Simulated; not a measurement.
# C2H5Br, PBEsol: a self-consistent calculation at fixed positions

Program: an electronic-structure code (development build), plane waves with its own PAW datasets. The system is an isolated atom, molecule or cluster in a periodic box.

## Input

Lengths are in Å, energies in eV and positions fractional. Keys for the starting density, mixing and convergence are left out.

```yaml
crystal:
  lattice:
    - [10.581658, 0.0, 0.0]
    - [0.0, 10.458433, 0.0]
    - [0.0, 0.0, 11.324561]
  atoms:
    - { symbol: C, position: [0.552521981, 0.533659296, 0.517976484] }
    - { symbol: C, position: [0.459360132, 0.467201652, 0.426563818] }
    - { symbol: H, position: [0.64079555, 0.482523733, 0.498428678] }
    - { symbol: H, position: [0.554729393, 0.636563295, 0.485090753] }
    - { symbol: Br, position: [0.497282615, 0.507241146, 0.664359751] }
    - { symbol: H, position: [0.483422647, 0.481925555, 0.335640249] }
    - { symbol: H, position: [0.448616215, 0.363436705, 0.433369615] }
    - { symbol: H, position: [0.35920445, 0.512592203, 0.431365481] }
kpoints:
  mp_grid: { grid: [1, 1, 1], shift: [0.0, 0.0, 0.0] }
magnetization:
  spin_polarized: false
scf:
  occupations: { method: gaussian, width: 0.0206 }
  lower_state_search: "off"
hamiltonian:
  pseudopotentials: { kind: paw }
  xc: pbesol
basis:
  ecutwfc: 420
```

## Result

- Free energy: -3308.6276 eV per cell, -413.5785 eV per atom (its zero depends on the PAW datasets)
- Energy extrapolated to zero smearing: -3308.6276 eV per cell
- Valence electrons: 20
- k-points at the start of the run: 1
- Spin: not polarised

Electrons near each atom are the smooth valence density's integral over a sphere (radii in Å: C 1.06, H 0.66, Br 1.40). The spheres may overlap, only waves up to 11 Å⁻¹ are summed, and the values aren't ionic charges.

| Atom | Electrons |
|---|---|
| C 1 | 4.47 |
| C 2 | 4.50 |
| H 3 | 0.86 |
| H 4 | 0.81 |
| Br 5 | 6.40 |
| H 6 | 0.89 |
| H 7 | 0.86 |
| H 8 | 0.79 |

Long-wave Fourier components of the smooth valence density, as its integral over the cell times exp(-iG·r), in electrons:

| h k l | d, Å | Re | Im |
|---|---|---|---|
| 0 0 1 | 11.325 | -14.8 | 2.78 |
| 1 0 0 | 10.582 | -17.8 | 0.04 |
| 0 1 0 | 10.458 | -18.1 | 0.17 |
| 1 0 1 | 7.732 | 12.1 | -2.94 |
| 1 0 -1 | 7.732 | 14.0 | 2.37 |
| 0 1 1 | 7.683 | 12.4 | -2.79 |
| 0 1 -1 | 7.683 | 14.3 | 2.45 |
| 1 1 0 | 7.438 | 15.3 | -0.17 |
| 1 -1 0 | 7.438 | 16.9 | 0.10 |
| 1 1 1 | 6.217 | -9.25 | 3.06 |
| 1 1 -1 | 6.217 | -12.8 | -2.26 |
| 1 -1 1 | 6.217 | -12.5 | 2.47 |
| 1 -1 -1 | 6.217 | -12.4 | -2.24 |
| 0 0 2 | 5.662 | 5.16 | -0.64 |

This state isn't known to be the ground state.
